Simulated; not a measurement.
# H2Pd2Cr, PBE: a self-consistent calculation at fixed positions

Program: an electronic-structure code (development build), plane waves with its own PAW datasets. The cell is a known structure type with other elements put in, then strained and with its atoms displaced. It was generated, and needn't be a real material.

## Input

Lengths are in Å, energies in eV and positions fractional. Keys for the starting density, mixing and convergence are left out.

```yaml
crystal:
  lattice:
    - [1.539034, 2.818869, 0.048054]
    - [-1.740744, 2.935326, 0.017671]
    - [0.049846, 0.062254, 5.410621]
  atoms:
    - { symbol: H, position: [0.33092, 0.287852, 0.629594] }
    - { symbol: H, position: [0.665896, 0.710234, 0.459288] }
    - { symbol: Pd, position: [0.328392, 0.328232, 0.264542] }
    - { symbol: Pd, position: [0.7009, 0.609809, 0.802877] }
    - { symbol: Cr, position: [0.04915, 0.996449, 0.015584] }
kpoints:
  mp_grid: { grid: [6, 6, 4], shift: [0.5, 0.5, 0.5] }
magnetization:
  spin_polarized: false
scf:
  occupations: { method: fermi_dirac, width: 0.0199 }
  lower_state_search: "off"
hamiltonian:
  pseudopotentials: { kind: paw }
  xc: pbe
basis:
  ecutwfc: 420
```

## Result

- Free energy: -17350.6226 eV per cell, -3470.1245 eV per atom (its zero depends on the PAW datasets)
- Energy extrapolated to zero smearing: -17350.6191 eV per cell
- Valence electrons: 52
- k-points at the start of the run: 72
- Spin: not polarised

Electrons near each atom are the smooth valence density's integral over a sphere (radii in Å: H 0.66, Pd 1.40, Cr 1.40). The spheres may overlap, only waves up to 11 Å⁻¹ are summed, and the values aren't ionic charges.

| Atom | Electrons |
|---|---|
| H 1 | 0.59 |
| H 2 | 0.59 |
| Pd 3 | 17.55 |
| Pd 4 | 17.86 |
| Cr 5 | 14.65 |

Long-wave Fourier components of the smooth valence density, as its integral over the cell times exp(-iG·r), in electrons:

| h k l | d, Å | Re | Im |
|---|---|---|---|
| 0 0 1 | 5.409 | 14.4 | -1.61 |
| 0 1 0 | 2.934 | -5.21 | -2.59 |
| 1 1 0 | 2.871 | -2.49 | -3.64 |
| 1 0 0 | 2.761 | -0.51 | -1.93 |
| 0 0 2 | 2.704 | -9.69 | 6.45 |
| 0 1 -1 | 2.585 | 20.9 | 6.46 |
| 0 1 1 | 2.573 | -8.03 | -0.56 |
| 1 1 1 | 2.562 | 24.4 | -4.97 |
| 1 1 -1 | 2.511 | -8.46 | -6.97 |
| 1 0 1 | 2.487 | -9.54 | 2.14 |
| 1 0 -1 | 2.432 | 24.1 | 0.29 |
| 0 1 -2 | 1.994 | 16.5 | 8.57 |
| 1 1 2 | 1.992 | 15.3 | -6.26 |
| 0 1 2 | 1.983 | 11.9 | -2.12 |

This state isn't known to be the ground state.
